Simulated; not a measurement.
# Tm2Cl4, r2SCAN +U: a self-consistent calculation at fixed positions

Program: an electronic-structure code (development build), plane waves with its own PAW datasets. The cell is a known structure type with other elements put in, at an estimated volume. It was generated, and needn't be a real material.

## Input

Lengths are in Å, energies in eV and positions fractional. Keys for the starting density, mixing and convergence are left out.

```yaml
crystal:
  lattice:
    - [3.28354075, 3.28354075, 0.0]
    - [-3.28354075, 3.28354075, 0.0]
    - [0.0, 0.0, 6.56708149]
  atoms:
    - { symbol: Tm, position: [0.0, 0.0, 0.0], spin: 1.0 }
    - { symbol: Tm, position: [0.5, 0.5, 0.5], spin: -1.0 }
    - { symbol: Cl, position: [0.5, 0.0, 0.25] }
    - { symbol: Cl, position: [0.0, 0.5, 0.75] }
    - { symbol: Cl, position: [0.5, 0.0, 0.75] }
    - { symbol: Cl, position: [0.0, 0.5, 0.25] }
kpoints:
  mp_grid: { grid: [4, 4, 3], shift: [0.0, 0.0, 0.0] }
magnetization:
  spin_polarized: true
scf:
  occupations: { method: gaussian, width: 0.0382 }
hamiltonian:
  pseudopotentials: { kind: paw }
  xc: r2scan
  hubbard:
    projectors: all-electron-ortho-atomic
    sites: [{ species: Tm, l: f, u_eff: 3.07 }]
basis:
  ecutwfc: 500
```

## Result

- Free energy: -30194.5991 eV per cell, -5032.4332 eV per atom (its zero depends on the PAW datasets)
- Energy extrapolated to zero smearing: -30194.5991 eV per cell
- Valence electrons: 74
- k-points at the start of the run: 12
- Spin: collinear
- Total spin moment of the cell: about 0.0 μB

Electrons near each atom are the smooth valence density's integral over a sphere (radii in Å: Tm 1.40, Cl 1.28). The spheres may overlap, only waves up to 11 Å⁻¹ are summed, and the values aren't ionic charges. The spin moments are the program's own, from other spheres that don't overlap.

| Atom | Electrons | Spin moment, μB |
|---|---|---|
| Tm 1 | 20.93 | 1.01 |
| Tm 2 | 20.93 | -1.01 |
| Cl 3 | 6.31 | 0.00 |
| Cl 4 | 6.31 | 0.00 |
| Cl 5 | 6.31 | 0.00 |
| Cl 6 | 6.31 | 0.00 |

Long-wave Fourier components of the smooth valence density, as the integral over the cell of the density times exp(-iG·r), in electrons:

| h k l | d, Å | Re | Im |
|---|---|---|---|
| 0 1 1 | 3.792 | 35.6 | 0.00 |
| 0 1 -1 | 3.792 | 35.6 | 0.00 |
| 1 0 1 | 3.792 | 35.6 | 0.00 |
| 1 0 -1 | 3.792 | 35.6 | 0.00 |
| 1 1 0 | 3.284 | 17.4 | 0.00 |
| 1 -1 0 | 3.284 | 17.4 | 0.00 |
| 0 0 2 | 3.284 | 17.4 | 0.00 |
| 0 2 0 | 2.322 | 35.7 | 0.00 |
| 2 0 0 | 2.322 | 35.7 | 0.00 |
| 1 1 2 | 2.322 | 35.7 | 0.00 |
| 1 1 -2 | 2.322 | 35.7 | 0.00 |
| 1 -1 2 | 2.322 | 35.7 | 0.00 |
| 1 -1 -2 | 2.322 | 35.7 | 0.00 |
| 1 2 1 | 1.980 | 23.4 | 0.00 |

This state isn't known to be the ground state. An open f shell has many self-consistent states, and a run often ends in a higher one.
